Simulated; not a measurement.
# Ir2Sn2, PBE0: a self-consistent calculation at fixed positions

Program: an electronic-structure code (development build), plane waves with its own PAW datasets. The cell is a known structure type with other elements put in, at an estimated volume. It was generated, and needn't be a real material.

## Input

Lengths are in Å, energies in eV and positions fractional. Keys for the starting density, mixing and convergence are left out.

```yaml
crystal:
  lattice:
    - [4.124664, 0.0, 0.0]
    - [-2.062332, 3.572066, 0.0]
    - [0.0, 0.0, 5.269608]
  atoms:
    - { symbol: Ir, position: [0.0, 0.0, 0.0] }
    - { symbol: Ir, position: [0.0, 0.0, 0.5] }
    - { symbol: Sn, position: [0.3333, 0.6667, 0.25] }
    - { symbol: Sn, position: [0.6666, 0.3333, 0.75] }
kpoints:
  mp_grid: { grid: [3, 3, 2], shift: [0, 0, 0] }
magnetization:
  spin_polarized: false
scf:
  occupations: { method: fermi_dirac, width: 0.1229 }
hamiltonian:
  pseudopotentials: { kind: paw }
  xc: pbe0
basis:
  ecutwfc: 420
```

## Result

The hybrid ran on the mesh above. Its free energy and density were then corrected to a 5×5×4 mesh, by adding the change that a PBE run showed between the two meshes.

- Free energy: -35924.4342 eV per cell, -8981.1086 eV per atom (its zero depends on the PAW datasets)
- Valence electrons: 62
- k-points at the start of the run: 8
- Spin: not polarised

Electrons near each atom are the smooth valence density's integral over a sphere (radii in Å: Ir 1.40, Sn 1.40). The spheres may overlap, only waves up to 11 Å⁻¹ are summed, and the values aren't ionic charges.

| Atom | Electrons |
|---|---|
| Ir 1 | 16.20 |
| Ir 2 | 16.20 |
| Sn 3 | 12.39 |
| Sn 4 | 12.39 |

Long-wave Fourier components of the smooth valence density, as its integral over the cell times exp(-iG·r), in electrons:

| h k l | d, Å | Re | Im |
|---|---|---|---|
| 0 1 0 | 3.572 | 13.9 | 0.00 |
| 1 0 0 | 3.572 | 13.9 | 0.00 |
| 1 -1 0 | 3.572 | 13.9 | 0.00 |
| 0 1 1 | 2.957 | 13.8 | 0.00 |
| 0 1 -1 | 2.957 | -13.8 | 0.00 |
| 1 0 1 | 2.957 | -13.8 | 0.00 |
| 1 0 -1 | 2.957 | 13.8 | 0.00 |
| 1 -1 1 | 2.957 | 13.8 | 0.00 |
| 1 -1 -1 | 2.957 | -13.8 | 0.00 |
| 0 0 2 | 2.635 | 2.64 | 0.00 |
| 0 1 2 | 2.120 | 18.2 | 0.00 |
| 0 1 -2 | 2.120 | 18.2 | 0.00 |
| 1 0 2 | 2.120 | 18.2 | 0.00 |
| 1 0 -2 | 2.120 | 18.2 | 0.00 |

This state isn't known to be the ground state.
